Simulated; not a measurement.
# Zn2Sm, r2SCAN: a self-consistent calculation at fixed positions

Program: an electronic-structure code (development build), plane waves with its own PAW datasets. The cell is a known structure type with other elements put in, then strained and with its atoms displaced. It was generated, and needn't be a real material.

## Input

Lengths are in Å, energies in eV and positions fractional. Keys for the starting density, mixing and convergence are left out.

```yaml
crystal:
  lattice:
    - [4.154909, -0.012155, 0.000756]
    - [-2.087981, 3.711833, -0.029024]
    - [0.000542, -0.023743, 3.10119]
  atoms:
    - { symbol: Zn, position: [0.376067, 0.672266, 0.470702] }
    - { symbol: Zn, position: [0.689059, 0.277862, 0.505798] }
    - { symbol: Sm, position: [0.974263, 0.991278, 0.044173] }
kpoints:
  mp_grid: { grid: [5, 5, 6], shift: [0.0, 0.0, 0.0] }
magnetization:
  spin_polarized: false
scf:
  occupations: { method: fermi_dirac }
  lower_state_search: standard
hamiltonian:
  pseudopotentials: { kind: paw }
  xc: r2scan
basis:
  ecutwfc: 500
```

## Result

- Free energy: -14903.7873 eV per cell, -4967.9291 eV per atom (its zero depends on the PAW datasets)
- Energy extrapolated to zero smearing: -14903.7178 eV per cell
- Valence electrons: 40
- k-points at the start of the run: 76
- Spin: not polarised

Electrons near each atom are the smooth valence density's integral over a sphere (radii in Å: Zn 1.40, Sm 1.40). The spheres may overlap, only waves up to 11 Å⁻¹ are summed, and the values aren't ionic charges.

| Atom | Electrons |
|---|---|
| Zn 1 | 11.83 |
| Zn 2 | 11.85 |
| Sm 3 | 14.12 |

Long-wave Fourier components of the smooth valence density, as its integral over the cell times exp(-iG·r), in electrons:

| h k l | d, Å | Re | Im |
|---|---|---|---|
| 0 1 0 | 3.705 | 4.35 | -0.39 |
| 1 -1 0 | 3.633 | -0.38 | 5.16 |
| 1 0 0 | 3.615 | -0.02 | 3.79 |
| 0 0 1 | 3.101 | -8.51 | -3.75 |
| 0 1 -1 | 2.396 | 9.49 | 2.45 |
| 1 -1 1 | 2.368 | 16.1 | -4.01 |
| 1 0 -1 | 2.362 | 14.9 | 0.18 |
| 0 1 1 | 2.360 | 12.4 | -0.03 |
| 1 -1 -1 | 2.350 | 12.8 | -0.75 |
| 1 0 1 | 2.345 | 13.0 | -1.65 |
| 1 -2 0 | 2.129 | 16.5 | -5.92 |
| 1 1 0 | 2.118 | 18.2 | 0.60 |
| 2 -1 0 | 2.077 | 16.1 | -5.54 |
| 0 2 0 | 1.853 | -4.48 | -2.38 |

This state isn't known to be the ground state.
